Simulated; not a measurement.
# DyN, a composed functional: a self-consistent calculation at fixed positions

Program: an electronic-structure code (development build), plane waves with its own PAW datasets. The cell is a known structure type with other elements put in, at an estimated volume. It was generated, and needn't be a real material.

## Input

Lengths are in Å, energies in eV and positions fractional. Keys for the starting density, mixing and convergence are left out.

```yaml
crystal:
  lattice:
    - [0.0, 2.460906, 2.460906]
    - [2.460906, 0.0, 2.460906]
    - [2.460906, 2.460906, 0.0]
  atoms:
    - { symbol: Dy, position: [0.0, 0.0, 0.0], spin: 5.0 }
    - { symbol: "N", position: [0.5, 0.5, 0.5] }
kpoints:
  mp_grid: { grid: [4, 4, 4], shift: [0, 0, 0] }
magnetization:
  spin_polarized: true
scf:
  occupations: { method: fermi_dirac }
hamiltonian:
  pseudopotentials: { kind: paw }
  xc:
    exchange: pbe
    correlation: pbe
    exx: { coeff: 0.206, omega: 0.182 }
basis:
  ecutwfc: 420
```

## Result

The hybrid ran on the mesh above. Its free energy and density were then corrected to a 6×6×6 mesh, by adding the change that a PBE run showed between the two meshes.

- Free energy: -10993.3835 eV per cell, -5496.6917 eV per atom (its zero depends on the PAW datasets)
- Valence electrons: 25
- Spin: collinear
- Total spin moment of the cell: about 5.0 μB

Electrons near each atom are the smooth valence density's integral over a sphere (radii in Å: Dy 1.40, N 1.02). The spheres may overlap, only waves up to 11 Å⁻¹ are summed, and the values aren't ionic charges. The spin moments are the program's own, from other spheres that don't overlap.

| Atom | Electrons | Spin moment, μB |
|---|---|---|
| Dy 1 | 17.81 | 4.97 |
| N 2 | 4.85 | -0.05 |

Long-wave Fourier components of the smooth valence density, as its integral over the cell times exp(-iG·r), in electrons:

| h k l | d, Å | Re | Im |
|---|---|---|---|
| 0 0 1 | 2.842 | 8.66 | 0.00 |
| 0 1 0 | 2.842 | 8.68 | 0.00 |
| 1 0 0 | 2.842 | 8.66 | 0.00 |
| 1 1 1 | 2.842 | 8.66 | 0.00 |
| 0 1 1 | 2.461 | 13.6 | 0.00 |
| 1 0 1 | 2.461 | 13.6 | 0.00 |
| 1 1 0 | 2.461 | 13.6 | 0.00 |
| 0 1 -1 | 1.740 | 8.49 | 0.00 |
| 1 0 -1 | 1.740 | 8.47 | 0.00 |
| 1 1 2 | 1.740 | 8.47 | 0.00 |
| 1 2 1 | 1.740 | 8.49 | 0.00 |
| 1 -1 0 | 1.740 | 8.49 | 0.00 |
| 2 1 1 | 1.740 | 8.47 | 0.00 |
| 0 1 2 | 1.484 | 4.39 | 0.00 |

A later search on this cell and these settings reached a lower state, so the state above isn't the ground state. An open f shell has many self-consistent states, and a run often ends in a higher one.
